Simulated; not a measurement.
# Mg8F15, r2SCAN: a self-consistent calculation at fixed positions

Program: an electronic-structure code (development build), plane waves with its own PAW datasets. The cell is a crystal's, with a point defect. It was generated, and needn't be a real material.

## Input

Lengths are in Å, energies in eV and positions fractional. Keys for the starting density, mixing and convergence are left out.

```yaml
crystal:
  lattice:
    - [4.64282921, 4.64282921, 0.0]
    - [-4.64282921, 4.64282921, 0.0]
    - [0.0, 0.0, 6.12853455]
  atoms:
    - { symbol: Mg, position: [0.0, 0.0, 0.0], spin: 0.3333 }
    - { symbol: Mg, position: [0.0, 0.0, 0.5], spin: 0.3333 }
    - { symbol: Mg, position: [0.5, 0.5, 0.0] }
    - { symbol: Mg, position: [0.5, 0.5, 0.5] }
    - { symbol: Mg, position: [0.5, 0.0, 0.25] }
    - { symbol: Mg, position: [0.5, 0.0, 0.75] }
    - { symbol: Mg, position: [0.0, 0.5, 0.25] }
    - { symbol: Mg, position: [0.0, 0.5, 0.75], spin: 0.3333 }
    - { symbol: F, position: [0.304, 0.0, 0.0] }
    - { symbol: F, position: [0.304, 0.0, 0.5] }
    - { symbol: F, position: [0.804, 0.5, 0.0] }
    - { symbol: F, position: [0.804, 0.5, 0.5] }
    - { symbol: F, position: [0.696, 0.0, 0.0] }
    - { symbol: F, position: [0.696, 0.0, 0.5] }
    - { symbol: F, position: [0.196, 0.5, 0.0] }
    - { symbol: F, position: [0.196, 0.5, 0.5] }
    - { symbol: F, position: [0.5, 0.696, 0.25] }
    - { symbol: F, position: [0.5, 0.696, 0.75] }
    - { symbol: F, position: [0.0, 0.196, 0.25] }
    - { symbol: F, position: [0.0, 0.196, 0.75] }
    - { symbol: F, position: [0.5, 0.304, 0.25] }
    - { symbol: F, position: [0.5, 0.304, 0.75] }
    - { symbol: F, position: [0.0, 0.804, 0.25] }
kpoints:
  mp_grid: { grid: [3, 3, 3], shift: [0.5, 0.5, 0.0] }
magnetization:
  spin_polarized: true
scf:
  occupations: { method: fermi_dirac }
hamiltonian:
  pseudopotentials: { kind: paw }
  xc: r2scan
basis:
  ecutwfc: 500
```

## Result

- Free energy: -27598.8168 eV per cell, -1199.9486 eV per atom (its zero depends on the PAW datasets)
- Energy extrapolated to zero smearing: -27598.8164 eV per cell
- Valence electrons: 185
- k-points at the start of the run: 8
- Spin: collinear
- Total spin moment of the cell: about -1.0 μB

Electrons near each atom are the smooth valence density's integral over a sphere (radii in Å: Mg 1.40, F 0.96). The spheres may overlap, only waves up to 11 Å⁻¹ are summed, and the values aren't ionic charges. The spin moments are the program's own, from other spheres that don't overlap.

| Atom | Electrons | Spin moment, μB |
|---|---|---|
| Mg 1 | 9.61 | -0.02 |
| Mg 2 | 9.61 | -0.02 |
| Mg 3 | 9.79 | 0.00 |
| Mg 4 | 9.79 | 0.00 |
| Mg 5 | 9.79 | 0.00 |
| Mg 6 | 9.79 | 0.00 |
| Mg 7 | 9.79 | 0.00 |
| Mg 8 | 9.60 | -0.02 |
| F 9 | 6.80 | -0.01 |
| F 10 | 6.80 | -0.01 |
| F 11 | 6.80 | -0.01 |
| F 12 | 6.80 | -0.01 |
| F 13 | 6.80 | -0.01 |
| F 14 | 6.80 | -0.01 |
| F 15 | 6.80 | -0.01 |
| F 16 | 6.80 | -0.01 |
| F 17 | 6.80 | 0.00 |
| F 18 | 6.80 | -0.01 |
| F 19 | 6.80 | 0.00 |
| F 20 | 6.80 | -0.02 |
| F 21 | 6.80 | 0.00 |
| F 22 | 6.80 | 0.00 |
| F 23 | 6.80 | -0.01 |

Long-wave Fourier components of the smooth valence density, as its integral over the cell times exp(-iG·r), in electrons:

| h k l | d, Å | Re | Im |
|---|---|---|---|
| 0 1 0 | 6.566 | -2.21 | -6.25 |
| 1 0 0 | 6.566 | -6.66 | 0.00 |
| 0 0 1 | 6.128 | 0.00 | -6.60 |
| 1 1 0 | 4.643 | -2.10 | -5.94 |
| 1 -1 0 | 4.643 | -2.10 | 5.94 |
| 0 1 1 | 4.480 | 5.90 | -2.08 |
| 0 1 -1 | 4.480 | -5.90 | 2.08 |
| 1 0 1 | 4.480 | 0.00 | -6.28 |
| 1 0 -1 | 4.480 | 0.00 | 6.28 |
| 1 1 1 | 3.701 | 5.60 | -1.97 |
| 1 1 -1 | 3.701 | -5.60 | 1.97 |
| 1 -1 1 | 3.701 | -5.60 | -1.97 |
| 1 -1 -1 | 3.701 | 5.60 | 1.97 |
| 0 2 0 | 3.283 | 73.1 | -3.56 |

This state isn't known to be the ground state.
